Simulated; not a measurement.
# Y, B3LYP: a self-consistent calculation at fixed positions

Program: an electronic-structure code (development build), plane waves with its own PAW datasets. The system is an isolated atom, molecule or cluster in a periodic box.

## Input

Lengths are in Å, energies in eV and positions fractional. Keys for the starting density, mixing and convergence are left out.

```yaml
crystal:
  lattice:
    - [8.82231, 0.0, 0.0]
    - [0.0, 8.737353, 0.0]
    - [0.0, 0.0, 8.552956]
  atoms:
    - { symbol: "Y", position: [0.5, 0.5, 0.5], spin: 1.0 }
kpoints:
  mp_grid: { grid: [1, 1, 1], shift: [0, 0, 0] }
magnetization:
  spin_polarized: true
scf:
  occupations: { method: fermi_dirac, width: 0.0454 }
hamiltonian:
  pseudopotentials: { kind: paw }
  xc: b3lyp
basis:
  ecutwfc: 420
```

## Result

- Free energy: -3857.0810 eV per cell, -3857.0810 eV per atom (its zero depends on the PAW datasets)
- Energy extrapolated to zero smearing: -3857.0810 eV per cell
- Valence electrons: 11
- k-points at the start of the run: 1
- Spin: collinear
- Total spin moment of the cell: about 1.0 μB

Electrons near each atom are the smooth valence density's integral over a sphere (radii in Å: Y 1.40). The spheres may overlap, only waves up to 11 Å⁻¹ are summed, and the values aren't ionic charges. The spin moments are the program's own, from other spheres that don't overlap.

| Atom | Electrons | Spin moment, μB |
|---|---|---|
| Y 1 | 8.69 | 0.99 |

Long-wave Fourier components of the smooth valence density, as its integral over the cell times exp(-iG·r), in electrons:

| h k l | d, Å | Re | Im |
|---|---|---|---|
| 1 0 0 | 8.822 | -9.72 | 0.00 |
| 0 1 0 | 8.737 | -9.65 | 0.00 |
| 0 0 1 | 8.553 | -9.59 | 0.00 |
| 1 1 0 | 6.208 | 8.68 | 0.00 |
| 1 -1 0 | 6.208 | 8.68 | 0.00 |
| 1 0 1 | 6.141 | 8.64 | 0.00 |
| 1 0 -1 | 6.141 | 8.64 | 0.00 |
| 0 1 1 | 6.112 | 8.55 | 0.00 |
| 0 1 -1 | 6.112 | 8.55 | 0.00 |
| 1 1 1 | 5.024 | -7.81 | 0.00 |
| 1 1 -1 | 5.024 | -7.81 | 0.00 |
| 1 -1 1 | 5.024 | -7.81 | 0.00 |
| 1 -1 -1 | 5.024 | -7.81 | 0.00 |
| 2 0 0 | 4.411 | 7.39 | 0.00 |

This state isn't known to be the ground state.
